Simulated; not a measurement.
# Sn2La6, PBE0: a self-consistent calculation at fixed positions

Program: an electronic-structure code (development build), plane waves with its own PAW datasets. The cell is a known structure type with other elements put in, at an estimated volume. It was generated, and needn't be a real material.

## Input

Lengths are in Å, energies in eV and positions fractional. Keys for the starting density, mixing and convergence are left out.

```yaml
crystal:
  lattice:
    - [6.719862, 0.0, 0.0]
    - [0.0, 6.719862, 0.0]
    - [0.0, 0.0, 6.719862]
  atoms:
    - { symbol: Sn, position: [0.0, 0.0, 0.0] }
    - { symbol: Sn, position: [0.5, 0.5, 0.5] }
    - { symbol: La, position: [0.25, 0.0, 0.5] }
    - { symbol: La, position: [0.5, 0.75, 0.0] }
    - { symbol: La, position: [0.75, 0.0, 0.5] }
    - { symbol: La, position: [0.5, 0.25, 0.0] }
    - { symbol: La, position: [0.0, 0.5, 0.75] }
    - { symbol: La, position: [0.0, 0.5, 0.25] }
kpoints:
  mp_grid: { grid: [2, 2, 2], shift: [0, 0, 0] }
magnetization:
  spin_polarized: false
scf:
  occupations: { method: fermi_dirac }
hamiltonian:
  pseudopotentials: { kind: paw }
  xc: pbe0
basis:
  ecutwfc: 420
```

## Result

The hybrid ran on the mesh above. Its free energy and density were then corrected to a 3×3×3 mesh, by adding the change that a PBE run showed between the two meshes.

- Free energy: -49578.5832 eV per cell, -6197.3229 eV per atom (its zero depends on the PAW datasets)
- Valence electrons: 94
- k-points at the start of the run: 4
- Spin: not polarised

Electrons near each atom are the smooth valence density's integral over a sphere (radii in Å: Sn 1.40, La 1.40). The spheres may overlap, only waves up to 11 Å⁻¹ are summed, and the values aren't ionic charges.

| Atom | Electrons |
|---|---|
| Sn 1 | 12.14 |
| Sn 2 | 12.14 |
| La 3 | 8.16 |
| La 4 | 8.16 |
| La 5 | 8.16 |
| La 6 | 8.16 |
| La 7 | 8.16 |
| La 8 | 8.16 |

Long-wave Fourier components of the smooth valence density, as the integral over the cell of the density times exp(-iG·r), in electrons:

| h k l | d, Å | Re | Im |
|---|---|---|---|
| 0 1 1 | 4.752 | 8.13 | 0.00 |
| 0 1 -1 | 4.752 | 8.13 | 0.00 |
| 1 0 1 | 4.752 | 8.13 | 0.00 |
| 1 0 -1 | 4.752 | 8.13 | 0.00 |
| 1 1 0 | 4.752 | 8.13 | 0.00 |
| 1 -1 0 | 4.752 | 8.13 | 0.00 |
| 0 0 2 | 3.360 | 27.8 | 0.00 |
| 0 2 0 | 3.360 | 27.8 | 0.00 |
| 2 0 0 | 3.360 | 27.8 | 0.00 |
| 0 1 2 | 3.005 | 15.5 | 0.00 |
| 0 1 -2 | 3.005 | 15.5 | 0.00 |
| 0 2 1 | 3.005 | -15.5 | 0.00 |
| 0 2 -1 | 3.005 | -15.5 | 0.00 |
| 1 0 2 | 3.005 | -15.5 | 0.00 |

This state isn't known to be the ground state.
